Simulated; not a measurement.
# Rb2F6Ge, PBE: a self-consistent calculation at fixed positions

Program: an electronic-structure code (development build), plane waves with its own PAW datasets. The cell is strained, with displaced atoms. It was generated, and needn't be a real material.

## Input

Lengths are in Å, energies in eV and positions fractional. Keys for the starting density, mixing and convergence are left out.

```yaml
crystal:
  lattice:
    - [5.722344, -0.050051, 0.232339]
    - [-2.904518, 4.998902, -0.065073]
    - [0.191221, 0.04856, 4.707366]
  atoms:
    - { symbol: Rb, position: [0.344159, 0.670438, 0.70447] }
    - { symbol: Rb, position: [0.681149, 0.330233, 0.297269] }
    - { symbol: F, position: [0.140969, 0.869085, 0.208293] }
    - { symbol: F, position: [0.124264, 0.30615, 0.195969] }
    - { symbol: F, position: [0.675848, 0.820032, 0.235402] }
    - { symbol: F, position: [0.848169, 0.115669, 0.767013] }
    - { symbol: F, position: [0.278246, 0.147771, 0.817394] }
    - { symbol: F, position: [0.830785, 0.690224, 0.761258] }
    - { symbol: Ge, position: [0.027444, 0.003661, 0.016874] }
kpoints:
  mp_grid: { grid: [4, 4, 4], shift: [0.0, 0.0, 0.5] }
magnetization:
  spin_polarized: false
scf:
  occupations: { method: fermi_dirac }
  lower_state_search: "off"
hamiltonian:
  pseudopotentials: { kind: paw }
  xc: pbe
basis:
  ecutwfc: 420
```

## Result

- Free energy: -15684.4673 eV per cell, -1742.7186 eV per atom (its zero depends on the PAW datasets)
- Energy extrapolated to zero smearing: -15684.4673 eV per cell
- Valence electrons: 74
- k-points at the start of the run: 32
- Spin: not polarised

Electrons near each atom are the smooth valence density's integral over a sphere (radii in Å: Rb 1.40, F 0.96, Ge 1.40). The spheres may overlap, only waves up to 11 Å⁻¹ are summed, and the values aren't ionic charges.

| Atom | Electrons |
|---|---|
| Rb 1 | 7.49 |
| Rb 2 | 7.48 |
| F 3 | 6.92 |
| F 4 | 6.79 |
| F 5 | 6.72 |
| F 6 | 6.72 |
| F 7 | 7.03 |
| F 8 | 6.71 |
| Ge 9 | 17.05 |

Long-wave Fourier components of the smooth valence density, as its integral over the cell times exp(-iG·r), in electrons:

| h k l | d, Å | Re | Im |
|---|---|---|---|
| 1 -1 0 | 4.991 | 18.3 | 0.23 |
| 0 1 0 | 4.972 | 16.6 | 0.87 |
| 1 0 0 | 4.911 | 16.6 | -0.47 |
| 0 0 1 | 4.695 | 15.8 | -1.08 |
| 1 0 1 | 3.539 | 14.0 | -6.74 |
| 1 -1 1 | 3.527 | 12.7 | -1.22 |
| 0 1 1 | 3.451 | 12.3 | -2.48 |
| 0 1 -1 | 3.377 | 14.8 | -2.30 |
| 1 -1 -1 | 3.321 | 15.1 | -3.36 |
| 1 0 -1 | 3.264 | 13.0 | -4.14 |
| 1 -2 0 | 2.890 | 8.75 | -3.10 |
| 2 -1 0 | 2.854 | 7.71 | -3.30 |
| 1 1 0 | 2.844 | 7.00 | -5.66 |
| 2 -1 1 | 2.532 | 3.17 | -2.75 |

This state isn't known to be the ground state.
